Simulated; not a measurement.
# BaMgS6C2, PBE with spin-orbit coupling: a self-consistent calculation at fixed positions

Program: an electronic-structure code (development build), plane waves with its own PAW datasets. The cell is a known structure type with other elements put in, then strained and with its atoms displaced. It was generated, and needn't be a real material.

## Input

Lengths are in Å, energies in eV and positions fractional. Keys for the starting density, mixing and convergence are left out.

```yaml
crystal:
  lattice:
    - [5.930612, 0.097407, 0.103196]
    - [-2.880949, 5.330772, 0.084141]
    - [-2.822379, 1.91883, 6.791294]
  atoms:
    - { symbol: Ba, position: [0.526835, 0.505014, 0.497584] }
    - { symbol: Mg, position: [0.004033, 0.995593, 0.003796] }
    - { symbol: S, position: [0.101663, 0.465939, 0.764101] }
    - { symbol: S, position: [0.547922, 0.902908, 0.781609] }
    - { symbol: S, position: [0.095928, 0.865338, 0.775901] }
    - { symbol: S, position: [0.464591, 0.128582, 0.224714] }
    - { symbol: S, position: [0.891607, 0.547086, 0.238791] }
    - { symbol: S, position: [0.908917, 0.121633, 0.229392] }
    - { symbol: C, position: [0.252999, 0.742756, 0.780638] }
    - { symbol: C, position: [0.738871, 0.273601, 0.222552] }
kpoints:
  mp_grid: { grid: [4, 4, 3], shift: [0.0, 0.0, 0.0] }
magnetization:
  noncollinear: true
  spin_orbit: true
scf:
  occupations: { method: fermi_dirac }
hamiltonian:
  pseudopotentials: { kind: paw_fr }
  xc: pbe
basis:
  ecutwfc: 420
```

## Result

- Free energy: -13789.7478 eV per cell, -1378.9748 eV per atom (its zero depends on the PAW datasets)
- Energy extrapolated to zero smearing: -13789.7205 eV per cell
- Valence electrons: 64
- k-points at the start of the run: 26
- Spin: spinor wavefunctions, with every site's spin moment under 0.01 μB

Electrons near each atom are the smooth valence density's integral over a sphere (radii in Å: Ba 1.40, Mg 1.40, S 1.32, C 1.06). The spheres may overlap, only waves up to 11 Å⁻¹ are summed, and the values aren't ionic charges.

| Atom | Electrons |
|---|---|
| Ba 1 | 7.29 |
| Mg 2 | 9.05 |
| S 3 | 6.03 |
| S 4 | 5.94 |
| S 5 | 6.33 |
| S 6 | 6.19 |
| S 7 | 6.08 |
| S 8 | 5.84 |
| C 9 | 5.32 |
| C 10 | 5.17 |

Long-wave Fourier components of the smooth valence density, as its integral over the cell times exp(-iG·r), in electrons:

| h k l | d, Å | Re | Im |
|---|---|---|---|
| 0 0 1 | 6.788 | 6.76 | -0.41 |
| 1 0 0 | 5.159 | 7.78 | 1.29 |
| 0 1 0 | 5.132 | 5.72 | 0.39 |
| 1 -1 -1 | 4.962 | 6.32 | 2.06 |
| 0 1 1 | 4.853 | -0.02 | 0.62 |
| 1 -1 0 | 4.585 | -0.42 | -2.37 |
| 1 0 -1 | 4.573 | 0.31 | -1.43 |
| 1 0 1 | 3.760 | 24.3 | -0.93 |
| 0 1 -1 | 3.606 | 25.9 | -0.06 |
| 1 -1 -2 | 3.603 | 24.5 | 0.75 |
| 0 0 2 | 3.394 | -11.6 | 0.43 |
| 0 1 2 | 3.327 | -2.91 | 0.34 |
| 1 -1 1 | 3.196 | -2.33 | -1.14 |
| 1 0 -2 | 3.139 | -2.60 | 0.55 |

This state isn't known to be the ground state.
